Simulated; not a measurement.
# La2Ni4, r2SCAN: a self-consistent calculation at fixed positions

Program: an electronic-structure code (development build), plane waves with its own PAW datasets. The cell is a known structure type with other elements put in, at an estimated volume. It was generated, and needn't be a real material.

## Input

Lengths are in Å, energies in eV and positions fractional. Keys for the starting density, mixing and convergence are left out.

```yaml
crystal:
  lattice:
    - [0.0, 3.723934, 3.723934]
    - [3.723934, 0.0, 3.723934]
    - [3.723934, 3.723934, 0.0]
  atoms:
    - { symbol: La, position: [0.0, 0.0, 0.0] }
    - { symbol: La, position: [0.25, 0.25, 0.25] }
    - { symbol: Ni, position: [0.625, 0.625, 0.625] }
    - { symbol: Ni, position: [0.125, 0.625, 0.625] }
    - { symbol: Ni, position: [0.625, 0.625, 0.125] }
    - { symbol: Ni, position: [0.625, 0.125, 0.625] }
kpoints:
  mp_grid: { grid: [4, 4, 4], shift: [0.0, 0.0, 0.0] }
magnetization:
  spin_polarized: false
scf:
  occupations: { method: fermi_dirac }
  lower_state_search: "off"
hamiltonian:
  pseudopotentials: { kind: paw }
  xc: r2scan
basis:
  ecutwfc: 500
```

## Result

- Free energy: -35911.9917 eV per cell, -5985.3320 eV per atom (its zero depends on the PAW datasets)
- Energy extrapolated to zero smearing: -35911.9355 eV per cell
- Valence electrons: 94
- k-points at the start of the run: 8
- Spin: not polarised

Electrons near each atom are the smooth valence density's integral over a sphere (radii in Å: La 1.40, Ni 1.38). The spheres may overlap, only waves up to 11 Å⁻¹ are summed, and the values aren't ionic charges.

| Atom | Electrons |
|---|---|
| La 1 | 8.41 |
| La 2 | 8.41 |
| Ni 3 | 17.56 |
| Ni 4 | 17.56 |
| Ni 5 | 17.56 |
| Ni 6 | 17.56 |

Long-wave Fourier components of the smooth valence density, as its integral over the cell times exp(-iG·r), in electrons:

| h k l | d, Å | Re | Im |
|---|---|---|---|
| 0 1 0 | 4.300 | -15.7 | 15.7 |
| 1 0 0 | 4.300 | -15.7 | 15.7 |
| 1 1 1 | 4.300 | -15.7 | -15.7 |
| 0 0 1 | 4.300 | -15.7 | 15.7 |
| 1 -1 0 | 2.633 | 6.11 | 0.00 |
| 0 1 -1 | 2.633 | 6.11 | 0.00 |
| 1 0 -1 | 2.633 | 6.11 | 0.00 |
| 1 2 1 | 2.633 | 6.11 | 0.00 |
| 2 1 1 | 2.633 | 6.11 | 0.00 |
| 1 1 2 | 2.633 | 6.11 | 0.00 |
| 1 2 0 | 2.246 | 18.3 | 18.3 |
| 1 -1 1 | 2.246 | 18.3 | -18.3 |
| 1 -1 -1 | 2.246 | 18.3 | 18.3 |
| 2 1 0 | 2.246 | 18.3 | 18.3 |

This state isn't known to be the ground state.
